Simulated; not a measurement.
# Ga2Mo6, a composed functional: a self-consistent calculation at fixed positions

Program: an electronic-structure code (development build), plane waves with its own PAW datasets. The cell is strained, with displaced atoms. It was generated, and needn't be a real material.

## Input

Lengths are in Å, energies in eV and positions fractional. Keys for the starting density, mixing and convergence are left out.

```yaml
crystal:
  lattice:
    - [4.962959, -0.043797, 0.019369]
    - [-0.043797, 4.972861, -0.002899]
    - [0.019369, -0.002899, 4.960414]
  atoms:
    - { symbol: Ga, position: [0.99894, 0.002866, 0.997382] }
    - { symbol: Ga, position: [0.500177, 0.503557, 0.498767] }
    - { symbol: Mo, position: [0.252286, 0.005092, 0.512071] }
    - { symbol: Mo, position: [0.506552, 0.742391, 0.995039] }
    - { symbol: Mo, position: [0.750464, 0.013709, 0.496714] }
    - { symbol: Mo, position: [0.491839, 0.251783, 0.995205] }
    - { symbol: Mo, position: [0.993369, 0.502741, 0.75432] }
    - { symbol: Mo, position: [0.000772, 0.499174, 0.234511] }
kpoints:
  mp_grid: { grid: [4, 4, 4], shift: [0.0, 0.0, 0.5] }
magnetization:
  spin_polarized: false
scf:
  occupations: { method: fermi_dirac }
  lower_state_search: "off"
hamiltonian:
  pseudopotentials: { kind: paw }
  xc:
    exchange: { pbe: { weight: 1.0, kappa: 1.14, mu: 0.2433 } }
    correlation: pbe
basis:
  ecutwfc: 420
```

## Result

- Free energy: -37456.3352 eV per cell, -4682.0419 eV per atom (its zero depends on the PAW datasets)
- Energy extrapolated to zero smearing: -37456.2669 eV per cell
- Valence electrons: 110
- k-points at the start of the run: 32
- Spin: not polarised

Electrons near each atom are the smooth valence density's integral over a sphere (radii in Å: Ga 1.40, Mo 1.40). The spheres may overlap, only waves up to 11 Å⁻¹ are summed, and the values aren't ionic charges.

| Atom | Electrons |
|---|---|
| Ga 1 | 12.58 |
| Ga 2 | 12.56 |
| Mo 3 | 12.83 |
| Mo 4 | 12.85 |
| Mo 5 | 12.83 |
| Mo 6 | 12.86 |
| Mo 7 | 12.87 |
| Mo 8 | 12.86 |

Long-wave Fourier components of the smooth valence density, as its integral over the cell times exp(-iG·r), in electrons:

| h k l | d, Å | Re | Im |
|---|---|---|---|
| 0 1 0 | 4.972 | -0.70 | -1.15 |
| 1 0 0 | 4.962 | -0.12 | 0.39 |
| 0 0 1 | 4.960 | 1.41 | 1.45 |
| 1 -1 0 | 3.544 | 2.54 | -0.03 |
| 1 0 1 | 3.522 | 3.50 | -0.35 |
| 0 1 -1 | 3.514 | 0.37 | -0.03 |
| 0 1 1 | 3.510 | -0.02 | 1.34 |
| 1 0 -1 | 3.495 | 2.63 | 0.24 |
| 1 1 0 | 3.482 | 1.94 | -0.60 |
| 1 -1 1 | 2.892 | 1.91 | 0.12 |
| 1 -1 -1 | 2.875 | -0.54 | -0.10 |
| 1 1 1 | 2.856 | -0.59 | 0.10 |
| 1 1 -1 | 2.844 | -2.36 | 0.10 |
| 0 2 0 | 2.486 | 28.5 | -2.71 |

This state isn't known to be the ground state.
